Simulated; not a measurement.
# Pd2USi2, PBE +U: a self-consistent calculation at fixed positions

Program: an electronic-structure code (development build), plane waves with its own PAW datasets. The cell matches entry 1538715 of the Crystallography Open Database, at 1.025 times its volume per atom.

## Input

Lengths are in Å, energies in eV and positions fractional. Keys for the starting density, mixing and convergence are left out.

```yaml
crystal:
  lattice:
    - [-2.06145652, 2.06145652, 5.06718012]
    - [2.06145652, -2.06145652, 5.06718012]
    - [2.06145652, 2.06145652, -5.06718012]
  atoms:
    - { symbol: Pd, position: [0.75, 0.25, 0.5], spin: 1.0 }
    - { symbol: Pd, position: [0.25, 0.75, 0.5], spin: 1.0 }
    - { symbol: U, position: [0.0, 0.0, 0.0], spin: 2.0 }
    - { symbol: Si, position: [0.375, 0.375, 0.0] }
    - { symbol: Si, position: [0.625, 0.625, 0.0] }
kpoints:
  mp_grid: { grid: [5, 5, 6], shift: [0.5, 0.5, 0.0] }
magnetization:
  spin_polarized: true
scf:
  occupations: { method: gaussian, width: 0.178 }
hamiltonian:
  pseudopotentials: { kind: paw }
  xc: pbe
  hubbard:
    projectors: all-electron-ortho-atomic
    sites: [{ species: U, l: f, u_eff: 7.44 }]
basis:
  ecutwfc: 420
```

## Result

- Free energy: -29309.1001 eV per cell, -5861.8200 eV per atom (its zero depends on the PAW datasets)
- Energy extrapolated to zero smearing: -29309.0769 eV per cell
- Valence electrons: 58
- k-points at the start of the run: 48
- Spin: collinear
- Total spin moment of the cell: about 3.0 μB

Electrons near each atom are the smooth valence density's integral over a sphere (radii in Å: Pd 1.40, U 1.40, Si 1.40). The spheres may overlap, only waves up to 11 Å⁻¹ are summed, and the values aren't ionic charges. The spin moments are the program's own, from other spheres that don't overlap.

| Atom | Electrons | Spin moment, μB |
|---|---|---|
| Pd 1 | 17.66 | 0.00 |
| Pd 2 | 17.66 | 0.00 |
| U 3 | 10.93 | 2.79 |
| Si 4 | 3.75 | -0.01 |
| Si 5 | 3.75 | -0.01 |

Eigenvalues of the Hubbard occupation matrices (spin up; spin down):

- U 3 5f: 0.01 0.01 0.01 0.01 0.97 0.97 0.98; 0.01 0.01 0.01 0.01 0.01 0.01 0.01

Long-wave Fourier components of the smooth valence density, as the integral over the cell of the density times exp(-iG·r), in electrons:

| h k l | d, Å | Re | Im |
|---|---|---|---|
| 1 1 -1 | 5.067 | -20.7 | 0.00 |
| 0 1 0 | 3.819 | 5.08 | 0.00 |
| 0 1 -1 | 3.819 | 5.08 | 0.00 |
| 1 0 0 | 3.819 | 5.08 | 0.00 |
| 1 0 -1 | 3.819 | 5.08 | 0.00 |
| 0 0 1 | 2.915 | -15.5 | 0.00 |
| 1 -1 0 | 2.915 | -15.5 | 0.00 |
| 1 2 -2 | 2.613 | 5.29 | 0.00 |
| 1 2 -1 | 2.613 | 5.29 | 0.00 |
| 2 1 -2 | 2.613 | 5.29 | 0.00 |
| 2 1 -1 | 2.613 | 5.29 | 0.00 |
| 2 2 -2 | 2.534 | 22.8 | 0.00 |
| 0 2 -1 | 2.527 | 23.9 | 0.00 |
| 1 1 0 | 2.527 | 23.9 | 0.00 |

This state isn't known to be the ground state. An open f shell has many self-consistent states, and a run often ends in a higher one.
